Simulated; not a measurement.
# Ge2Cu2Ce2, a composed functional: a self-consistent calculation at fixed positions

Program: an electronic-structure code (development build), plane waves with its own PAW datasets. The cell is a known structure type with other elements put in, at an estimated volume. It was generated, and needn't be a real material.

## Input

Lengths are in Å, energies in eV and positions fractional. Keys for the starting density, mixing and convergence are left out.

```yaml
crystal:
  lattice:
    - [0.0, 4.12529301, 0.0]
    - [4.12529301, 0.0, 0.0]
    - [2.0626465, 2.0626465, -7.77274805]
  atoms:
    - { symbol: Ge, position: [0.136, 0.136, 0.728] }
    - { symbol: Ge, position: [0.864, 0.864, 0.272] }
    - { symbol: Cu, position: [0.5, 0.0, 0.0] }
    - { symbol: Cu, position: [0.0, 0.5, 0.0] }
    - { symbol: Ce, position: [0.333, 0.333, 0.334] }
    - { symbol: Ce, position: [0.667, 0.667, 0.666] }
kpoints:
  mp_grid: { grid: [5, 5, 3], shift: [0.0, 0.0, 0.0] }
magnetization:
  spin_polarized: false
scf:
  occupations: { method: fermi_dirac }
  lower_state_search: "off"
hamiltonian:
  pseudopotentials: { kind: paw }
  xc: { exchange: { rpbe: 0.89, rpw86: 0.11 }, correlation: pbe }
basis:
  ecutwfc: 420
```

## Result

- Free energy: -35056.0692 eV per cell, -5842.6782 eV per atom (its zero depends on the PAW datasets)
- Energy extrapolated to zero smearing: -35055.8718 eV per cell
- Valence electrons: 90
- k-points at the start of the run: 24
- Spin: not polarised

Electrons near each atom are the smooth valence density's integral over a sphere (radii in Å: Ge 1.40, Cu 1.40, Ce 1.40). The spheres may overlap, only waves up to 11 Å⁻¹ are summed, and the values aren't ionic charges.

| Atom | Electrons |
|---|---|
| Ge 1 | 12.97 |
| Ge 2 | 12.97 |
| Cu 3 | 18.18 |
| Cu 4 | 18.18 |
| Ce 5 | 9.37 |
| Ce 6 | 9.37 |

Long-wave Fourier components of the smooth valence density, as its integral over the cell times exp(-iG·r), in electrons:

| h k l | d, Å | Re | Im |
|---|---|---|---|
| 0 0 1 | 7.773 | 22.4 | 0.00 |
| 0 1 0 | 3.987 | 7.97 | 0.00 |
| 0 1 1 | 3.987 | 7.97 | 0.00 |
| 1 0 0 | 3.987 | 7.97 | 0.00 |
| 1 0 1 | 3.987 | 7.97 | 0.00 |
| 0 0 2 | 3.886 | 4.36 | 0.00 |
| 0 1 2 | 3.227 | -6.75 | 0.00 |
| 0 1 -1 | 3.227 | -6.75 | 0.00 |
| 1 0 2 | 3.227 | -6.75 | 0.00 |
| 1 0 -1 | 3.227 | -6.75 | 0.00 |
| 1 1 1 | 2.917 | -1.24 | 0.00 |
| 1 -1 0 | 2.917 | -1.24 | 0.00 |
| 1 1 0 | 2.731 | -34.1 | 0.00 |
| 1 1 2 | 2.731 | -34.1 | 0.00 |

This state isn't known to be the ground state.
